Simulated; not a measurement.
# Ag2Mg4Pr2, PBE: a self-consistent calculation at fixed positions

Program: an electronic-structure code (development build), plane waves with its own PAW datasets. The cell is strained, with displaced atoms. It was generated, and needn't be a real material.

## Input

Lengths are in Å, energies in eV and positions fractional. Keys for the starting density, mixing and convergence are left out.

```yaml
crystal:
  lattice:
    - [-3.488425, 7.463093, 3.43817]
    - [3.526927, -0.039374, 3.55542]
    - [3.49397, 3.737528, -0.006418]
  atoms:
    - { symbol: Ag, position: [0.003902, 0.006263, 0.993689] }
    - { symbol: Ag, position: [0.495803, 0.496487, 0.007343] }
    - { symbol: Mg, position: [0.12725, 0.367199, 0.255734] }
    - { symbol: Mg, position: [0.619091, 0.883882, 0.251725] }
    - { symbol: Mg, position: [0.375631, 0.125193, 0.750304] }
    - { symbol: Mg, position: [0.867578, 0.62622, 0.760206] }
    - { symbol: Pr, position: [0.251316, 0.76308, 0.474278] }
    - { symbol: Pr, position: [0.74729, 0.249493, 0.508968] }
kpoints:
  mp_grid: { grid: [3, 4, 4], shift: [0.5, 0.5, 0.5] }
magnetization:
  spin_polarized: false
scf:
  occupations: { method: gaussian, width: 0.012 }
  lower_state_search: "off"
hamiltonian:
  pseudopotentials: { kind: paw }
  xc: pbe
basis:
  ecutwfc: 420
```

## Result

- Free energy: -36743.9973 eV per cell, -4592.9997 eV per atom (its zero depends on the PAW datasets)
- Energy extrapolated to zero smearing: -36743.9937 eV per cell
- Valence electrons: 104
- k-points at the start of the run: 24
- Spin: not polarised

Electrons near each atom are the smooth valence density's integral over a sphere (radii in Å: Ag 1.40, Mg 1.40, Pr 1.40). The spheres may overlap, only waves up to 11 Å⁻¹ are summed, and the values aren't ionic charges.

| Atom | Electrons |
|---|---|
| Ag 1 | 17.99 |
| Ag 2 | 18.01 |
| Mg 3 | 8.98 |
| Mg 4 | 8.98 |
| Mg 5 | 8.99 |
| Mg 6 | 8.97 |
| Pr 7 | 10.50 |
| Pr 8 | 10.49 |

Long-wave Fourier components of the smooth valence density, as its integral over the cell times exp(-iG·r), in electrons:

| h k l | d, Å | Re | Im |
|---|---|---|---|
| 1 0 0 | 8.202 | -0.97 | -0.93 |
| 1 0 1 | 4.472 | -2.04 | 0.97 |
| 0 1 0 | 4.314 | 1.37 | -1.55 |
| 0 1 1 | 4.256 | 0.26 | 0.35 |
| 1 -1 0 | 4.192 | 14.6 | -0.46 |
| 0 0 1 | 4.139 | 14.7 | -0.96 |
| 1 1 1 | 4.133 | 14.4 | -0.62 |
| 2 0 0 | 4.101 | 14.1 | -0.09 |
| 2 0 1 | 3.744 | 12.4 | 0.72 |
| 1 1 0 | 3.529 | 11.2 | -1.08 |
| 1 -1 -1 | 3.501 | 11.1 | -1.23 |
| 2 -1 0 | 3.337 | 1.45 | -1.03 |
| 2 1 1 | 3.304 | -0.22 | -1.00 |
| 1 0 -1 | 3.219 | 2.18 | -1.40 |

This state isn't known to be the ground state.
